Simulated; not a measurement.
# Se4VCdTi2, PBE +U: a self-consistent calculation at fixed positions

Program: an electronic-structure code (development build), plane waves with its own PAW datasets. The cell is a known structure type with other elements put in, at an estimated volume. It was generated, and needn't be a real material.

## Input

Lengths are in Å, energies in eV and positions fractional. Keys for the starting density, mixing and convergence are left out.

```yaml
crystal:
  lattice:
    - [0.0, 5.657178, 0.0]
    - [5.657178, 0.0, 0.0]
    - [2.828589, 2.828589, -5.529414]
  atoms:
    - { symbol: Se, position: [0.39975, 0.39975, 0.7247] }
    - { symbol: Se, position: [0.60025, 0.12445, 0.2753] }
    - { symbol: Se, position: [0.87555, 0.87555, 0.7247] }
    - { symbol: Se, position: [0.12445, 0.60025, 0.2753] }
    - { symbol: V, position: [0.5, 0.5, 0.0], spin: 2, spin_axis: [0.34906, 0.26218, -0.89968] }
    - { symbol: Cd, position: [0.0, 0.0, 0.0] }
    - { symbol: Ti, position: [0.75, 0.25, 0.5], spin: 1, spin_axis: [0.10938, 0.81647, -0.56694] }
    - { symbol: Ti, position: [0.25, 0.75, 0.5], spin: 1, spin_axis: [-0.11345, -0.97205, -0.20552] }
kpoints:
  mp_grid: { grid: [4, 4, 3], shift: [0.0, 0.0, 0.5] }
magnetization:
  noncollinear: true
  spin_orbit: false
scf:
  occupations: { method: fermi_dirac }
hamiltonian:
  pseudopotentials: { kind: paw }
  xc: pbe
  hubbard:
    projectors: all-electron-ortho-atomic
    sites:
      - { species: Ti, l: d, u_eff: 1.96 }
      - { species: V, l: d, u_eff: 4.04 }
basis:
  ecutwfc: 420
```

## Result

- Free energy: -38039.7400 eV per cell, -4754.9675 eV per atom (its zero depends on the PAW datasets)
- Energy extrapolated to zero smearing: -38039.6974 eV per cell
- Valence electrons: 121
- k-points at the start of the run: 48
- Spin: spinor wavefunctions
- Total spin moment of the cell: about (1.9, 0.9, -6.7) μB

Electrons near each atom are the smooth valence density's integral over a sphere (radii in Å: Se 1.40, V 1.40, Cd 1.40, Ti 1.40). The spheres may overlap, only waves up to 11 Å⁻¹ are summed, and the values aren't ionic charges. The spin moments are the program's own, under a smooth weight round each atom that overlaps its neighbours', so an atom can show some of a neighbour's spin and they needn't add up to the total.

| Atom | Electrons | Spin moment (x, y, z), μB |
|---|---|---|
| Se 1 | 15.43 | 0.01, 0.01, -0.04 |
| Se 2 | 15.43 | 0.01, 0.01, -0.04 |
| Se 3 | 15.43 | 0.01, 0.01, -0.04 |
| Se 4 | 15.43 | 0.01, 0.01, -0.04 |
| V 5 | 12.25 | 0.71, 0.32, -2.46 |
| Cd 6 | 18.86 | 0.02, 0.01, -0.05 |
| Ti 7 | 11.30 | 0.35, 0.16, -1.23 |
| Ti 8 | 11.29 | 0.35, 0.16, -1.23 |

Eigenvalues of the Hubbard occupation matrices (spin and orbital together):

- V 5 3d: 0.03 0.03 0.06 0.08 0.09 0.23 0.65 0.79 0.96 0.96
- Ti 7 3d: 0.06 0.07 0.14 0.14 0.17 0.27 0.30 0.30 0.69 0.83
- Ti 8 3d: 0.06 0.07 0.14 0.14 0.17 0.27 0.30 0.30 0.69 0.83

Long-wave Fourier components of the smooth valence density, as its integral over the cell times exp(-iG·r), in electrons:

| h k l | d, Å | Re | Im |
|---|---|---|---|
| 0 0 1 | 5.529 | -0.51 | 0.00 |
| 0 1 0 | 5.036 | 3.46 | 0.00 |
| 0 1 1 | 5.036 | 3.46 | 0.00 |
| 1 0 0 | 5.036 | 3.47 | 0.00 |
| 1 0 1 | 5.036 | 3.47 | 0.00 |
| 1 1 1 | 4.000 | 8.23 | 0.00 |
| 1 -1 0 | 4.000 | 8.23 | 0.00 |
| 1 1 0 | 3.241 | 38.4 | 45.2 |
| 1 1 2 | 3.241 | 38.4 | -45.2 |
| 1 -1 1 | 3.241 | 38.4 | 45.2 |
| 1 -1 -1 | 3.241 | 38.4 | -45.2 |
| 0 1 2 | 3.088 | 7.98 | 0.00 |
| 0 1 -1 | 3.088 | 7.98 | 0.00 |
| 1 0 2 | 3.088 | 8.01 | 0.00 |

This state isn't known to be the ground state.
